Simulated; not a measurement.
# ClNSr3, PBE: a self-consistent calculation at fixed positions

Program: an electronic-structure code (development build), plane waves with its own PAW datasets. The cell is a known structure type with other elements put in, at an estimated volume. It was generated, and needn't be a real material.

## Input

Lengths are in Å, energies in eV and positions fractional. Keys for the starting density, mixing and convergence are left out.

```yaml
crystal:
  lattice:
    - [5.00859, 0.0, 0.0]
    - [0.0, 5.00859, 0.0]
    - [0.0, 0.0, 5.00859]
  atoms:
    - { symbol: Cl, position: [0.5, 0.5, 0.5] }
    - { symbol: "N", position: [0.0, 0.0, 0.0] }
    - { symbol: Sr, position: [0.0, 0.5, 0.5] }
    - { symbol: Sr, position: [0.5, 0.0, 0.5] }
    - { symbol: Sr, position: [0.5, 0.5, 0.0] }
kpoints:
  mp_grid: { grid: [4, 4, 4], shift: [0.5, 0.5, 0.5] }
magnetization:
  spin_polarized: false
scf:
  occupations: { method: fermi_dirac, width: 0.038 }
  lower_state_search: "off"
hamiltonian:
  pseudopotentials: { kind: paw }
  xc: pbe
basis:
  ecutwfc: 420
```

## Result

- Free energy: -12093.2575 eV per cell, -2418.6515 eV per atom (its zero depends on the PAW datasets)
- Energy extrapolated to zero smearing: -12093.2482 eV per cell
- Valence electrons: 42
- k-points at the start of the run: 4
- Spin: not polarised

Electrons near each atom are the smooth valence density's integral over a sphere (radii in Å: Cl 1.28, N 1.02, Sr 1.40). The spheres may overlap, only waves up to 11 Å⁻¹ are summed, and the values aren't ionic charges.

| Atom | Electrons |
|---|---|
| Cl 1 | 6.75 |
| N 2 | 4.27 |
| Sr 3 | 8.30 |
| Sr 4 | 8.30 |
| Sr 5 | 8.30 |

Long-wave Fourier components of the smooth valence density, as its integral over the cell times exp(-iG·r), in electrons:

| h k l | d, Å | Re | Im |
|---|---|---|---|
| 0 0 1 | 5.009 | -8.04 | 0.00 |
| 0 1 0 | 5.009 | -8.04 | 0.00 |
| 1 0 0 | 5.009 | -8.04 | 0.00 |
| 0 1 1 | 3.542 | 2.72 | 0.00 |
| 0 1 -1 | 3.542 | 2.72 | 0.00 |
| 1 0 1 | 3.542 | 2.72 | 0.00 |
| 1 0 -1 | 3.542 | 2.72 | 0.00 |
| 1 1 0 | 3.542 | 2.72 | 0.00 |
| 1 -1 0 | 3.542 | 2.72 | 0.00 |
| 1 1 1 | 2.892 | 13.2 | 0.00 |
| 1 1 -1 | 2.892 | 13.2 | 0.00 |
| 1 -1 1 | 2.892 | 13.2 | 0.00 |
| 1 -1 -1 | 2.892 | 13.2 | 0.00 |
| 0 0 2 | 2.504 | 16.1 | 0.00 |

This state isn't known to be the ground state.
